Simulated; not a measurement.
# DyGa5, PBE: a self-consistent calculation at fixed positions

Program: an electronic-structure code (development build), plane waves with its own PAW datasets. The cell is a known structure type with other elements put in, then strained and with its atoms displaced. It was generated, and needn't be a real material.

## Input

Lengths are in Å, energies in eV and positions fractional. Keys for the starting density, mixing and convergence are left out.

```yaml
crystal:
  lattice:
    - [6.198186, -0.002661, -1.9e-05]
    - [-3.101397, 5.339846, -0.000391]
    - [-1.0e-05, -0.000254, 3.38116]
  atoms:
    - { symbol: Dy, position: [0.001332, 0.999512, 0.006015] }
    - { symbol: Ga, position: [0.475647, 0.990205, 0.487319] }
    - { symbol: Ga, position: [0.484, 0.4968, 0.504331] }
    - { symbol: Ga, position: [0.98406, 0.500901, 0.46548] }
    - { symbol: Ga, position: [0.340263, 0.663809, 0.031866] }
    - { symbol: Ga, position: [0.664694, 0.351761, 0.996023] }
kpoints:
  mp_grid: { grid: [4, 4, 5], shift: [0.0, 0.0, 0.0] }
magnetization:
  spin_polarized: false
scf:
  occupations: { method: fermi_dirac }
  lower_state_search: "off"
hamiltonian:
  pseudopotentials: { kind: paw }
  xc: pbe
basis:
  ecutwfc: 420
```

## Result

- Free energy: -29516.3245 eV per cell, -4919.3874 eV per atom (its zero depends on the PAW datasets)
- Energy extrapolated to zero smearing: -29515.9255 eV per cell
- Valence electrons: 85
- k-points at the start of the run: 42
- Spin: not polarised

Electrons near each atom are the smooth valence density's integral over a sphere (radii in Å: Dy 1.40, Ga 1.40). The spheres may overlap, only waves up to 11 Å⁻¹ are summed, and the values aren't ionic charges.

| Atom | Electrons |
|---|---|
| Dy 1 | 17.87 |
| Ga 2 | 12.22 |
| Ga 3 | 12.32 |
| Ga 4 | 12.24 |
| Ga 5 | 12.50 |
| Ga 6 | 12.45 |

Long-wave Fourier components of the smooth valence density, as its integral over the cell times exp(-iG·r), in electrons:

| h k l | d, Å | Re | Im |
|---|---|---|---|
| 1 -1 0 | 5.362 | -3.97 | -1.85 |
| 1 0 0 | 5.358 | -6.37 | -1.71 |
| 0 1 0 | 5.338 | -7.25 | 1.21 |
| 0 0 1 | 3.381 | 4.05 | -4.81 |
| 2 -1 0 | 3.099 | 22.2 | -1.29 |
| 1 -2 0 | 3.087 | 21.9 | 1.50 |
| 1 1 0 | 3.085 | 22.3 | -3.01 |
| 1 -1 1 | 2.860 | 15.0 | 3.55 |
| 1 -1 -1 | 2.860 | 12.0 | -2.62 |
| 1 0 -1 | 2.860 | 13.5 | 2.62 |
| 1 0 1 | 2.859 | 10.4 | 0.49 |
| 0 1 -1 | 2.857 | 9.37 | -1.32 |
| 0 1 1 | 2.856 | 12.9 | 1.24 |
| 2 -2 0 | 2.681 | 25.6 | 3.67 |

This state isn't known to be the ground state.
